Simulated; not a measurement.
# Y2V2O8F, a composed functional: a self-consistent calculation at fixed positions

Program: an electronic-structure code (development build), plane waves with its own PAW datasets. The cell is a crystal's, with a point defect. It was generated, and needn't be a real material.

## Input

Lengths are in Å, energies in eV and positions fractional. Keys for the starting density, mixing and convergence are left out.

```yaml
crystal:
  lattice:
    - [-3.807685, 3.616408, 3.219597]
    - [3.854365, -3.633378, 3.291637]
    - [3.793675, 3.619368, -3.238804]
  atoms:
    - { symbol: "Y", position: [0.860237, 0.08863, 0.731387] }
    - { symbol: "Y", position: [0.142187, 0.871641, 0.253177] }
    - { symbol: V, position: [0.622964, 0.372721, 0.235365] }
    - { symbol: V, position: [0.360357, 0.598821, 0.752632] }
    - { symbol: O, position: [0.637689, 0.214261, 0.441212] }
    - { symbol: O, position: [0.208553, 0.247301, 0.574977] }
    - { symbol: O, position: [0.263816, 0.191451, 0.072418] }
    - { symbol: O, position: [0.215232, 0.625106, 0.93534] }
    - { symbol: O, position: [0.351581, 0.812822, 0.563265] }
    - { symbol: O, position: [0.809474, 0.363287, 0.087149] }
    - { symbol: O, position: [0.697789, 0.781787, 0.949977] }
    - { symbol: O, position: [0.801152, 0.720592, 0.435702] }
    - { symbol: F, position: [0.427507, 0.666202, 0.235452] }
kpoints:
  mp_grid: { grid: [4, 4, 4], shift: [0.5, 0.0, 0.5] }
magnetization:
  spin_polarized: false
scf:
  occupations: { method: methfessel_paxton, width: 0.0949 }
  lower_state_search: "off"
hamiltonian:
  pseudopotentials: { kind: paw }
  xc:
    exchange: { pbe: { weight: 1.0, kappa: 1.079, mu: 0.1297 } }
    correlation: pbe
total_charge: 2
basis:
  ecutwfc: 420
```

## Result

- Free energy: -18660.1085 eV per cell, -1435.3930 eV per atom (its zero depends on the PAW datasets)
- Energy extrapolated to zero smearing: -18660.1080 eV per cell
- Valence electrons: 101
- k-points at the start of the run: 32
- Spin: not polarised

Electrons near each atom are the smooth valence density's integral over a sphere (radii in Å: Y 1.40, V 1.40, O 0.95, F 0.96). The spheres may overlap, only waves up to 11 Å⁻¹ are summed, and the values aren't ionic charges.

| Atom | Electrons |
|---|---|
| Y 1 | 8.57 |
| Y 2 | 8.69 |
| V 3 | 14.25 |
| V 4 | 14.20 |
| O 5 | 5.56 |
| O 6 | 5.54 |
| O 7 | 5.63 |
| O 8 | 5.60 |
| O 9 | 5.51 |
| O 10 | 5.61 |
| O 11 | 5.64 |
| O 12 | 5.53 |
| F 13 | 6.46 |

Long-wave Fourier components of the smooth valence density, as its integral over the cell times exp(-iG·r), in electrons:

| h k l | d, Å | Re | Im |
|---|---|---|---|
| 1 -1 0 | 5.266 | 1.08 | 5.15 |
| 0 0 1 | 5.246 | 0.30 | -7.38 |
| 0 1 0 | 4.992 | -8.87 | 4.94 |
| 1 0 -1 | 4.923 | -6.79 | -6.11 |
| 0 1 -1 | 4.852 | -2.58 | -2.67 |
| 1 0 0 | 4.827 | -12.8 | -4.41 |
| 1 -1 -1 | 3.824 | 32.7 | 0.40 |
| 1 -1 1 | 3.618 | -30.4 | 5.14 |
| 1 1 -1 | 3.255 | 7.22 | 3.62 |
| 1 -2 0 | 3.022 | 19.2 | -3.06 |
| 0 1 1 | 3.009 | -11.4 | 3.82 |
| 2 -1 -1 | 2.986 | -9.35 | -0.88 |
| 1 0 -2 | 2.985 | 15.3 | 3.33 |
| 1 -2 1 | 2.938 | 13.3 | -7.24 |

This state isn't known to be the ground state.
